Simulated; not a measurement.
# Cu2Sc2O4, r2SCAN: a self-consistent calculation at fixed positions

Program: an electronic-structure code (development build), plane waves with its own PAW datasets. The cell matches entry 4000158 of the Crystallography Open Database, at 0.976 times its volume per atom.

## Input

Lengths are in Å, energies in eV and positions fractional. Keys for the starting density, mixing and convergence are left out.

```yaml
crystal:
  lattice:
    - [3.189918, 0.0, 0.0]
    - [-1.59500859, 2.7626384, 0.0]
    - [0.0, 0.0, 11.31477663]
  atoms:
    - { symbol: Cu, position: [0.3333, 0.6667, 0.25] }
    - { symbol: Cu, position: [0.6666, 0.3333, 0.75] }
    - { symbol: Sc, position: [0.0, 0.0, 0.0] }
    - { symbol: Sc, position: [0.0, 0.0, 0.5] }
    - { symbol: O, position: [0.3333, 0.6667, 0.08943] }
    - { symbol: O, position: [0.6666, 0.3333, 0.58943] }
    - { symbol: O, position: [0.3333, 0.6667, 0.41057] }
    - { symbol: O, position: [0.6667, 0.3334, 0.91057] }
kpoints:
  mp_grid: { grid: [6, 6, 2], shift: [0.0, 0.0, 0.0] }
magnetization:
  spin_polarized: false
scf:
  occupations: { method: fermi_dirac, width: 0.0198 }
hamiltonian:
  pseudopotentials: { kind: paw }
  xc: r2scan
basis:
  ecutwfc: 500
```

## Result

- Free energy: -19828.3444 eV per cell, -2478.5430 eV per atom (its zero depends on the PAW datasets)
- Energy extrapolated to zero smearing: -19828.3444 eV per cell
- Valence electrons: 84
- k-points at the start of the run: 40
- Spin: not polarised

Electrons near each atom are the smooth valence density's integral over a sphere (radii in Å: Cu 1.40, Sc 1.40, O 0.95). The spheres may overlap, only waves up to 11 Å⁻¹ are summed, and the values aren't ionic charges.

| Atom | Electrons |
|---|---|
| Cu 1 | 19.10 |
| Cu 2 | 19.10 |
| Sc 3 | 10.03 |
| Sc 4 | 10.03 |
| O 5 | 5.83 |
| O 6 | 5.83 |
| O 7 | 5.83 |
| O 8 | 5.83 |

Long-wave Fourier components of the smooth valence density, as its integral over the cell times exp(-iG·r), in electrons:

| h k l | d, Å | Re | Im |
|---|---|---|---|
| 0 0 2 | 5.657 | -7.13 | 0.00 |
| 0 0 4 | 2.829 | 29.6 | 0.00 |
| 0 1 0 | 2.763 | -10.9 | 0.00 |
| 1 -1 0 | 2.763 | -10.9 | -0.01 |
| 1 0 0 | 2.763 | -10.9 | -0.01 |
| 0 1 1 | 2.684 | 31.6 | 0.00 |
| 0 1 -1 | 2.684 | -31.6 | 0.00 |
| 1 -1 1 | 2.684 | 31.6 | 0.01 |
| 1 -1 -1 | 2.684 | -31.6 | -0.01 |
| 1 0 1 | 2.684 | -31.6 | -0.01 |
| 1 0 -1 | 2.684 | 31.6 | 0.01 |
| 0 1 2 | 2.482 | 20.3 | 0.00 |
| 0 1 -2 | 2.482 | 20.3 | 0.00 |
| 1 -1 2 | 2.482 | 20.3 | 0.00 |

This state isn't known to be the ground state.
